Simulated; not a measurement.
# Se4Ag2Al2, PBE: a self-consistent calculation at fixed positions

Program: an electronic-structure code (development build), plane waves with its own PAW datasets. The cell is a known structure type with other elements put in, at an estimated volume. It was generated, and needn't be a real material.

## Input

Lengths are in Å, energies in eV and positions fractional. Keys for the starting density, mixing and convergence are left out.

```yaml
crystal:
  lattice:
    - [0.0, 5.694212, 0.0]
    - [5.694212, 0.0, 0.0]
    - [2.847106, 2.847106, -5.536068]
  atoms:
    - { symbol: Se, position: [0.375, 0.385, 0.75] }
    - { symbol: Se, position: [0.615, 0.125, 0.25] }
    - { symbol: Se, position: [0.875, 0.865, 0.75] }
    - { symbol: Se, position: [0.135, 0.625, 0.25] }
    - { symbol: Ag, position: [0.0, 0.0, 0.0] }
    - { symbol: Ag, position: [0.75, 0.25, 0.5] }
    - { symbol: Al, position: [0.5, 0.5, 0.0] }
    - { symbol: Al, position: [0.25, 0.75, 0.5] }
kpoints:
  mp_grid: { grid: [4, 4, 3], shift: [0.0, 0.0, 0.0] }
magnetization:
  spin_polarized: false
scf:
  occupations: { method: fermi_dirac, width: 0.0919 }
  lower_state_search: "off"
hamiltonian:
  pseudopotentials: { kind: paw }
  xc: pbe
total_charge: -1
basis:
  ecutwfc: 420
```

## Result

- Free energy: -38125.4964 eV per cell, -4765.6870 eV per atom (its zero depends on the PAW datasets)
- Energy extrapolated to zero smearing: -38125.4471 eV per cell
- Valence electrons: 109
- k-points at the start of the run: 17
- Spin: not polarised

Electrons near each atom are the smooth valence density's integral over a sphere (radii in Å: Se 1.40, Ag 1.40, Al 1.40). The spheres may overlap, only waves up to 11 Å⁻¹ are summed, and the values aren't ionic charges.

| Atom | Electrons |
|---|---|
| Se 1 | 15.31 |
| Se 2 | 15.31 |
| Se 3 | 15.31 |
| Se 4 | 15.31 |
| Ag 5 | 18.37 |
| Ag 6 | 18.37 |
| Al 7 | 2.34 |
| Al 8 | 2.34 |

Long-wave Fourier components of the smooth valence density, as its integral over the cell times exp(-iG·r), in electrons:

| h k l | d, Å | Re | Im |
|---|---|---|---|
| 0 1 0 | 5.064 | 13.4 | -13.4 |
| 0 1 1 | 5.064 | 13.4 | 13.4 |
| 1 0 0 | 5.064 | 13.4 | 13.4 |
| 1 0 1 | 5.064 | 13.4 | -13.4 |
| 1 1 0 | 3.256 | 28.0 | 45.8 |
| 1 1 2 | 3.256 | 28.0 | -45.8 |
| 1 -1 1 | 3.256 | 28.0 | 45.8 |
| 1 -1 -1 | 3.256 | 28.0 | -45.8 |
| 0 1 2 | 3.097 | 13.4 | -13.4 |
| 0 1 -1 | 3.097 | 13.4 | 13.4 |
| 1 0 2 | 3.097 | 13.4 | 13.4 |
| 1 0 -1 | 3.097 | 13.4 | -13.4 |
| 0 2 1 | 2.847 | -16.9 | 0.00 |
| 2 0 1 | 2.847 | -16.9 | 0.00 |

This state isn't known to be the ground state.
